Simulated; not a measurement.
# La2SnZn, r2SCAN: a self-consistent calculation at fixed positions

Program: an electronic-structure code (development build), plane waves with its own PAW datasets. The cell is a known structure type with other elements put in, then strained and with its atoms displaced. It was generated, and needn't be a real material.

## Input

Lengths are in Å, energies in eV and positions fractional. Keys for the starting density, mixing and convergence are left out.

```yaml
crystal:
  lattice:
    - [-0.026128, 4.026421, 4.057502]
    - [3.974095, -0.01377, 4.045145]
    - [4.033677, 4.073646, -0.073353]
  atoms:
    - { symbol: La, position: [0.316411, 0.190309, 0.286702] }
    - { symbol: La, position: [0.766865, 0.715382, 0.81115] }
    - { symbol: Sn, position: [0.00942, 0.979613, 0.966077] }
    - { symbol: Zn, position: [0.526213, 0.517979, 0.500751] }
kpoints:
  mp_grid: { grid: [4, 4, 4], shift: [0.0, 0.5, 0.0] }
magnetization:
  spin_polarized: false
scf:
  occupations: { method: cold, width: 0.0135 }
  lower_state_search: "off"
hamiltonian:
  pseudopotentials: { kind: paw }
  xc: r2scan
basis:
  ecutwfc: 500
```

## Result

- Free energy: -21895.2588 eV per cell, -5473.8147 eV per atom (its zero depends on the PAW datasets)
- Energy extrapolated to zero smearing: -21895.2588 eV per cell
- Valence electrons: 48
- k-points at the start of the run: 32
- Spin: not polarised

Electrons near each atom are the smooth valence density's integral over a sphere (radii in Å: La 1.40, Sn 1.40, Zn 1.40). The spheres may overlap, only waves up to 11 Å⁻¹ are summed, and the values aren't ionic charges.

| Atom | Electrons |
|---|---|
| La 1 | 8.15 |
| La 2 | 8.15 |
| Sn 3 | 12.30 |
| Zn 4 | 11.03 |

Long-wave Fourier components of the smooth valence density, as its integral over the cell times exp(-iG·r), in electrons:

| h k l | d, Å | Re | Im |
|---|---|---|---|
| 0 0 1 | 4.750 | 1.58 | 2.02 |
| 1 0 0 | 4.677 | -1.18 | 1.58 |
| 0 1 0 | 4.657 | 1.81 | 2.89 |
| 1 1 1 | 4.637 | 0.71 | 5.85 |
| 1 1 0 | 4.087 | 7.72 | -2.41 |
| 1 0 1 | 4.056 | 9.77 | 6.44 |
| 0 1 1 | 4.016 | 7.64 | 2.43 |
| 0 1 -1 | 2.901 | 22.2 | 2.61 |
| 1 0 -1 | 2.895 | 22.9 | -3.10 |
| 1 1 2 | 2.866 | 20.8 | -2.55 |
| 2 1 1 | 2.858 | 21.1 | -5.46 |
| 1 -1 0 | 2.843 | 21.7 | -5.52 |
| 1 2 1 | 2.835 | 21.6 | 0.10 |
| 1 1 -1 | 2.485 | -1.38 | 0.86 |

This state isn't known to be the ground state.
